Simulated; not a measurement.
# Os6Al4Ge6, PBE: a self-consistent calculation at fixed positions

Program: an electronic-structure code (development build), plane waves with its own PAW datasets. The cell is a known structure type with other elements put in, at an estimated volume. It was generated, and needn't be a real material.

## Input

Lengths are in Å, energies in eV and positions fractional. Keys for the starting density, mixing and convergence are left out.

```yaml
crystal:
  lattice:
    - [4.776072, 0.0, 0.0]
    - [-1.265846, 6.371413, 0.0]
    - [-2.112554, -1.968127, 7.13853]
  atoms:
    - { symbol: Os, position: [0.0379, 0.29782, 0.41027] }
    - { symbol: Os, position: [0.9621, 0.70218, 0.58973] }
    - { symbol: Os, position: [0.13449, 0.31956, 0.05623] }
    - { symbol: Os, position: [0.86551, 0.68044, 0.94377] }
    - { symbol: Os, position: [0.36147, 0.02378, 0.22702] }
    - { symbol: Os, position: [0.63853, 0.97622, 0.77298] }
    - { symbol: Al, position: [0.0633, 0.6522, 0.2757] }
    - { symbol: Al, position: [0.9367, 0.3478, 0.7243] }
    - { symbol: Al, position: [0.4058, 0.6734, 0.0383] }
    - { symbol: Al, position: [0.5942, 0.3266, 0.9617] }
    - { symbol: Ge, position: [0.2808, 0.0509, 0.5372] }
    - { symbol: Ge, position: [0.7192, 0.9491, 0.4628] }
    - { symbol: Ge, position: [0.5428, 0.4147, 0.3476] }
    - { symbol: Ge, position: [0.4572, 0.5853, 0.6524] }
    - { symbol: Ge, position: [0.8222, 0.0191, 0.1174] }
    - { symbol: Ge, position: [0.1778, 0.9809, 0.8826] }
kpoints:
  mp_grid: { grid: [4, 3, 3], shift: [0.5, 0.5, 0.0] }
magnetization:
  spin_polarized: false
scf:
  occupations: { method: methfessel_paxton, width: 0.2771 }
  lower_state_search: "off"
hamiltonian:
  pseudopotentials: { kind: paw }
  xc: pbe
basis:
  ecutwfc: 420
```

## Result

- Free energy: -96227.0028 eV per cell, -6014.1877 eV per atom (its zero depends on the PAW datasets)
- Energy extrapolated to zero smearing: -96227.0114 eV per cell
- Valence electrons: 192
- k-points at the start of the run: 18
- Spin: not polarised

Electrons near each atom are the smooth valence density's integral over a sphere (radii in Å: Os 1.40, Al 1.40, Ge 1.40). The spheres may overlap, only waves up to 11 Å⁻¹ are summed, and the values aren't ionic charges.

| Atom | Electrons |
|---|---|
| Os 1 | 15.35 |
| Os 2 | 15.35 |
| Os 3 | 15.51 |
| Os 4 | 15.51 |
| Os 5 | 15.51 |
| Os 6 | 15.51 |
| Al 7 | 2.53 |
| Al 8 | 2.53 |
| Al 9 | 2.82 |
| Al 10 | 2.82 |
| Ge 11 | 13.74 |
| Ge 12 | 13.74 |
| Ge 13 | 13.67 |
| Ge 14 | 13.67 |
| Ge 15 | 13.96 |
| Ge 16 | 13.96 |

Long-wave Fourier components of the smooth valence density, as its integral over the cell times exp(-iG·r), in electrons:

| h k l | d, Å | Re | Im |
|---|---|---|---|
| 0 0 1 | 7.138 | -10.3 | 0.00 |
| 0 1 0 | 6.142 | 30.3 | 0.00 |
| 0 1 -1 | 5.423 | 38.5 | 0.00 |
| 1 0 -1 | 4.472 | 20.0 | 0.00 |
| 1 0 0 | 4.430 | 7.93 | 0.00 |
| 1 -1 0 | 4.150 | 18.9 | 0.00 |
| 0 1 1 | 4.143 | -24.0 | 0.00 |
| 1 -1 -1 | 3.801 | -3.71 | 0.00 |
| 0 0 2 | 3.569 | 18.8 | 0.00 |
| 0 1 -2 | 3.519 | -13.4 | 0.00 |
| 1 1 -1 | 3.454 | -0.42 | 0.00 |
| 1 -1 1 | 3.407 | 6.84 | 0.00 |
| 1 0 -2 | 3.365 | 39.0 | 0.00 |
| 1 0 1 | 3.312 | 12.0 | 0.00 |

This state isn't known to be the ground state.
